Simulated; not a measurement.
# InCo3Ge, r2SCANh: a self-consistent calculation at fixed positions

Program: an electronic-structure code (development build), plane waves with its own PAW datasets. The cell is a known structure type with other elements put in, at an estimated volume. It was generated, and needn't be a real material.

## Input

Lengths are in Å, energies in eV and positions fractional. Keys for the starting density, mixing and convergence are left out.

```yaml
crystal:
  lattice:
    - [4.109115, 0.0, 0.0]
    - [0.0, 4.109115, 0.0]
    - [0.0, 0.0, 4.109115]
  atoms:
    - { symbol: In, position: [0.0, 0.0, 0.0] }
    - { symbol: Co, position: [0.0, 0.5, 0.5] }
    - { symbol: Co, position: [0.5, 0.0, 0.5] }
    - { symbol: Co, position: [0.5, 0.5, 0.0] }
    - { symbol: Ge, position: [0.5, 0.5, 0.5] }
kpoints:
  mp_grid: { grid: [3, 3, 3], shift: [0, 0, 0] }
magnetization:
  spin_polarized: false
scf:
  occupations: { method: fermi_dirac }
hamiltonian:
  pseudopotentials: { kind: paw }
  xc: r2scanh
basis:
  ecutwfc: 500
```

## Result

The hybrid ran on the mesh above. Its free energy and density were then corrected to a 5×5×5 mesh, by adding the change that an r2SCAN run showed between the two meshes.

- Free energy: -25300.0050 eV per cell, -5060.0010 eV per atom (its zero depends on the PAW datasets)
- Valence electrons: 78
- k-points at the start of the run: 4
- Spin: not polarised

Electrons near each atom are the smooth valence density's integral over a sphere (radii in Å: In 1.40, Co 1.39, Ge 1.40). The spheres may overlap, only waves up to 11 Å⁻¹ are summed, and the values aren't ionic charges.

| Atom | Electrons |
|---|---|
| In 1 | 11.32 |
| Co 2 | 17.12 |
| Co 3 | 17.12 |
| Co 4 | 17.12 |
| Ge 5 | 15.03 |

Long-wave Fourier components of the smooth valence density, as its integral over the cell times exp(-iG·r), in electrons:

| h k l | d, Å | Re | Im |
|---|---|---|---|
| 0 0 1 | 4.109 | -16.2 | 0.00 |
| 0 1 0 | 4.109 | -16.2 | 0.00 |
| 1 0 0 | 4.109 | -16.2 | 0.00 |
| 0 1 1 | 2.906 | 4.37 | 0.00 |
| 0 1 -1 | 2.906 | 4.37 | 0.00 |
| 1 0 1 | 2.906 | 4.37 | 0.00 |
| 1 0 -1 | 2.906 | 4.37 | 0.00 |
| 1 1 0 | 2.906 | 4.37 | 0.00 |
| 1 -1 0 | 2.906 | 4.37 | 0.00 |
| 1 1 1 | 2.372 | 30.5 | 0.00 |
| 1 1 -1 | 2.372 | 30.5 | 0.00 |
| 1 -1 1 | 2.372 | 30.5 | 0.00 |
| 1 -1 -1 | 2.372 | 30.5 | 0.00 |
| 0 0 2 | 2.055 | 41.9 | 0.00 |

This state isn't known to be the ground state.
